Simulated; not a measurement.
# Os6W2, PBE: a self-consistent calculation at fixed positions

Program: an electronic-structure code (development build), plane waves with its own PAW datasets. The cell is a known structure type with other elements put in, then strained and with its atoms displaced. It was generated, and needn't be a real material.

## Input

Lengths are in Å, energies in eV and positions fractional. Keys for the starting density, mixing and convergence are left out.

```yaml
crystal:
  lattice:
    - [5.359741, 0.198458, 0.085582]
    - [-2.508001, 4.573837, -0.04533]
    - [0.06836, -0.002341, 4.396509]
  atoms:
    - { symbol: Os, position: [0.82582, 0.695178, 0.237702] }
    - { symbol: Os, position: [0.180443, 0.778673, 0.772823] }
    - { symbol: Os, position: [0.359517, 0.228919, 0.251892] }
    - { symbol: Os, position: [0.182372, 0.30989, 0.700429] }
    - { symbol: Os, position: [0.803311, 0.129138, 0.29715] }
    - { symbol: Os, position: [0.639649, 0.849936, 0.800817] }
    - { symbol: W, position: [0.362525, 0.677661, 0.283717] }
    - { symbol: W, position: [0.678271, 0.358486, 0.737636] }
kpoints:
  mp_grid: { grid: [4, 4, 4], shift: [0.5, 0.5, 0.0] }
magnetization:
  spin_polarized: false
scf:
  occupations: { method: fermi_dirac, width: 0.0355 }
  lower_state_search: "off"
hamiltonian:
  pseudopotentials: { kind: paw }
  xc: pbe
basis:
  ecutwfc: 420
```

## Result

- Free energy: -89069.9802 eV per cell, -11133.7475 eV per atom (its zero depends on the PAW datasets)
- Energy extrapolated to zero smearing: -89069.9671 eV per cell
- Valence electrons: 124
- k-points at the start of the run: 32
- Spin: not polarised

Electrons near each atom are the smooth valence density's integral over a sphere (radii in Å: Os 1.40, W 1.40). The spheres may overlap, only waves up to 11 Å⁻¹ are summed, and the values aren't ionic charges.

| Atom | Electrons |
|---|---|
| Os 1 | 15.58 |
| Os 2 | 15.53 |
| Os 3 | 15.64 |
| Os 4 | 15.63 |
| Os 5 | 15.66 |
| Os 6 | 15.74 |
| W 7 | 13.52 |
| W 8 | 13.05 |

Long-wave Fourier components of the smooth valence density, as its integral over the cell times exp(-iG·r), in electrons:

| h k l | d, Å | Re | Im |
|---|---|---|---|
| 1 0 0 | 4.794 | -7.24 | 1.69 |
| 0 1 0 | 4.663 | -0.28 | 2.42 |
| 1 -1 0 | 4.498 | 4.15 | 6.70 |
| 0 0 1 | 4.395 | -3.89 | -0.59 |
| 1 0 1 | 3.284 | 5.29 | 5.04 |
| 0 1 -1 | 3.203 | 4.49 | 10.8 |
| 1 0 -1 | 3.197 | -8.66 | 0.29 |
| 0 1 1 | 3.194 | -0.43 | 6.26 |
| 1 -1 1 | 3.188 | -1.40 | -12.3 |
| 1 -1 -1 | 3.100 | 1.86 | 4.35 |
| 1 1 0 | 2.778 | -3.33 | 6.97 |
| 2 -1 0 | 2.673 | -2.34 | -3.50 |
| 1 -2 0 | 2.606 | -1.61 | 16.1 |
| 2 0 0 | 2.397 | -25.2 | 0.51 |

This state isn't known to be the ground state.
